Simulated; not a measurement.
# TiO, r2SCAN: a self-consistent calculation at fixed positions

Program: an electronic-structure code (development build), plane waves with its own PAW datasets. The cell is a known structure type with other elements put in, at an estimated volume. It was generated, and needn't be a real material.

## Input

Lengths are in Å, energies in eV and positions fractional. Keys for the starting density, mixing and convergence are left out.

```yaml
crystal:
  lattice:
    - [0.0, 2.23697107, 2.23697107]
    - [2.23697107, 0.0, 2.23697107]
    - [2.23697107, 2.23697107, 0.0]
  atoms:
    - { symbol: Ti, position: [0.0, 0.0, 0.0], spin: 2.0 }
    - { symbol: O, position: [0.5, 0.5, 0.5] }
kpoints:
  mp_grid: { grid: [7, 7, 7], shift: [0.0, 0.0, 0.0] }
magnetization:
  spin_polarized: true
scf:
  occupations: { method: fermi_dirac }
hamiltonian:
  pseudopotentials: { kind: paw }
  xc: r2scan
basis:
  ecutwfc: 500
```

## Result

- Free energy: -3075.1068 eV per cell, -1537.5534 eV per atom (its zero depends on the PAW datasets)
- Energy extrapolated to zero smearing: -3075.0892 eV per cell
- Valence electrons: 18
- k-points at the start of the run: 20
- Spin: collinear, with every site's spin moment under 0.01 μB

Electrons near each atom are the smooth valence density's integral over a sphere (radii in Å: Ti 1.40, O 0.95). The spheres may overlap, only waves up to 11 Å⁻¹ are summed, and the values aren't ionic charges.

| Atom | Electrons |
|---|---|
| Ti 1 | 10.96 |
| O 2 | 5.72 |

Long-wave Fourier components of the smooth valence density, as its integral over the cell times exp(-iG·r), in electrons:

| h k l | d, Å | Re | Im |
|---|---|---|---|
| 0 1 0 | 2.583 | 2.43 | 0.00 |
| 1 0 0 | 2.583 | 2.43 | 0.00 |
| 0 0 1 | 2.583 | 2.43 | 0.00 |
| 1 1 1 | 2.583 | 2.43 | 0.00 |
| 0 1 1 | 2.237 | 9.03 | 0.00 |
| 1 0 1 | 2.237 | 9.03 | 0.00 |
| 1 1 0 | 2.237 | 9.03 | 0.00 |
| 1 -1 0 | 1.582 | 5.37 | 0.00 |
| 0 1 -1 | 1.582 | 5.37 | 0.00 |
| 1 0 -1 | 1.582 | 5.37 | 0.00 |
| 1 2 1 | 1.582 | 5.37 | 0.00 |
| 2 1 1 | 1.582 | 5.37 | 0.00 |
| 1 1 2 | 1.582 | 5.37 | 0.00 |
| 0 2 1 | 1.349 | 0.97 | 0.00 |

This state isn't known to be the ground state.
